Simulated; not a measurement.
# Mo2O4, PBE +U: a self-consistent calculation at fixed positions

Program: an electronic-structure code (development build), plane waves with its own PAW datasets. The cell is a known structure type with other elements put in, at an estimated volume. It was generated, and needn't be a real material.

## Input

Lengths are in Å, energies in eV and positions fractional. Keys for the starting density, mixing and convergence are left out.

```yaml
crystal:
  lattice:
    - [4.65209628, 0.0, 0.0]
    - [0.0, 4.65209628, 0.0]
    - [0.0, 0.0, 3.05806329]
  atoms:
    - { symbol: Mo, position: [0.0, 0.0, 0.0], spin: 2.0 }
    - { symbol: Mo, position: [0.5, 0.5, 0.5], spin: -2.0 }
    - { symbol: O, position: [0.304, 0.304, 0.0] }
    - { symbol: O, position: [0.696, 0.696, 0.0] }
    - { symbol: O, position: [0.804, 0.196, 0.5] }
    - { symbol: O, position: [0.196, 0.804, 0.5] }
kpoints:
  mp_grid: { grid: [4, 4, 6], shift: [0.5, 0.5, 0.0] }
magnetization:
  spin_polarized: true
scf:
  occupations: { method: gaussian, width: 0.0122 }
hamiltonian:
  pseudopotentials: { kind: paw }
  xc: pbe
  hubbard:
    projectors: all-electron-ortho-atomic
    sites: [{ species: Mo, l: d, u_eff: 3.35 }]
basis:
  ecutwfc: 420
```

## Result

- Free energy: -12176.2187 eV per cell, -2029.3698 eV per atom (its zero depends on the PAW datasets)
- Energy extrapolated to zero smearing: -12176.2187 eV per cell
- Valence electrons: 52
- k-points at the start of the run: 48 (the crystal's symmetry wasn't imposed)
- Spin: collinear
- Total spin moment of the cell: about -4.0 μB

Electrons near each atom are the smooth valence density's integral over a sphere (radii in Å: Mo 1.40, O 0.95). The spheres may overlap, only waves up to 11 Å⁻¹ are summed, and the values aren't ionic charges. The spin moments are the program's own, from other spheres that don't overlap.

| Atom | Electrons | Spin moment, μB |
|---|---|---|
| Mo 1 | 13.24 | -1.22 |
| Mo 2 | 13.24 | -1.22 |
| O 3 | 5.83 | 0.04 |
| O 4 | 5.83 | 0.04 |
| O 5 | 5.83 | 0.04 |
| O 6 | 5.83 | 0.04 |

Long-wave Fourier components of the smooth valence density, as its integral over the cell times exp(-iG·r), in electrons:

| h k l | d, Å | Re | Im |
|---|---|---|---|
| 1 1 0 | 3.289 | 18.6 | 0.00 |
| 1 -1 0 | 3.289 | 18.6 | 0.00 |
| 0 1 1 | 2.555 | 7.36 | 0.00 |
| 0 1 -1 | 2.555 | 7.36 | 0.00 |
| 1 0 1 | 2.555 | 7.36 | 0.00 |
| 1 0 -1 | 2.555 | 7.36 | 0.00 |
| 0 2 0 | 2.326 | -0.03 | 0.00 |
| 2 0 0 | 2.326 | -0.03 | 0.00 |
| 1 1 1 | 2.240 | -12.4 | 0.00 |
| 1 1 -1 | 2.240 | -12.4 | 0.00 |
| 1 -1 1 | 2.240 | 12.4 | 0.00 |
| 1 -1 -1 | 2.240 | 12.4 | 0.00 |
| 1 2 0 | 2.080 | 7.64 | 0.00 |
| 1 -2 0 | 2.080 | -7.64 | 0.00 |

This state isn't known to be the ground state.
